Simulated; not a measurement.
# SnSe4Cu2Hg, PBE: a self-consistent calculation at fixed positions

Program: an electronic-structure code (development build), plane waves with its own PAW datasets. The cell matches entry 1531986 of the Crystallography Open Database, at 1.021 times its volume per atom.

## Input

Lengths are in Å, energies in eV and positions fractional. Keys for the starting density, mixing and convergence are left out.

```yaml
crystal:
  lattice:
    - [0.0, 5.868688, 0.0]
    - [5.868688, 0.0, 0.0]
    - [2.934344, 2.934344, -5.748018]
  atoms:
    - { symbol: Sn, position: [0.5, 0.5, 0.0] }
    - { symbol: Se, position: [0.3973, 0.3973, 0.7236] }
    - { symbol: Se, position: [0.6027, 0.1209, 0.2764] }
    - { symbol: Se, position: [0.8791, 0.8791, 0.7236] }
    - { symbol: Se, position: [0.1209, 0.6027, 0.2764] }
    - { symbol: Cu, position: [0.75, 0.25, 0.5] }
    - { symbol: Cu, position: [0.25, 0.75, 0.5] }
    - { symbol: Hg, position: [0.0, 0.0, 0.0] }
kpoints:
  mp_grid: { grid: [4, 4, 3], shift: [0.0, 0.0, 0.0] }
magnetization:
  spin_polarized: false
scf:
  occupations: { method: fermi_dirac }
  lower_state_search: "off"
hamiltonian:
  pseudopotentials: { kind: paw }
  xc: pbe
basis:
  ecutwfc: 420
```

## Result

- Free energy: -54966.4162 eV per cell, -6870.8020 eV per atom (its zero depends on the PAW datasets)
- Energy extrapolated to zero smearing: -54966.4043 eV per cell
- Valence electrons: 136
- k-points at the start of the run: 17
- Spin: not polarised

Electrons near each atom are the smooth valence density's integral over a sphere (radii in Å: Sn 1.40, Se 1.40, Cu 1.40, Hg 1.40). The spheres may overlap, only waves up to 11 Å⁻¹ are summed, and the values aren't ionic charges.

| Atom | Electrons |
|---|---|
| Sn 1 | 12.35 |
| Se 2 | 15.12 |
| Se 3 | 15.12 |
| Se 4 | 15.12 |
| Se 5 | 15.12 |
| Cu 6 | 18.57 |
| Cu 7 | 18.57 |
| Hg 8 | 18.61 |

Long-wave Fourier components of the smooth valence density, as its integral over the cell times exp(-iG·r), in electrons:

| h k l | d, Å | Re | Im |
|---|---|---|---|
| 0 0 1 | 5.748 | -15.4 | 0.00 |
| 0 1 0 | 5.227 | 3.56 | 0.00 |
| 0 1 1 | 5.227 | 3.56 | 0.00 |
| 1 0 0 | 5.227 | 3.56 | 0.00 |
| 1 0 1 | 5.227 | 3.56 | 0.00 |
| 1 1 1 | 4.150 | -7.15 | 0.00 |
| 1 -1 0 | 4.150 | -7.15 | 0.00 |
| 1 1 0 | 3.365 | 53.0 | 45.8 |
| 1 1 2 | 3.365 | 53.0 | -45.8 |
| 1 -1 1 | 3.365 | 53.0 | 45.8 |
| 1 -1 -1 | 3.365 | 53.0 | -45.8 |
| 0 1 2 | 3.209 | 6.91 | 0.00 |
| 0 1 -1 | 3.209 | 6.91 | 0.00 |
| 1 0 2 | 3.209 | 6.91 | 0.00 |

This state isn't known to be the ground state.
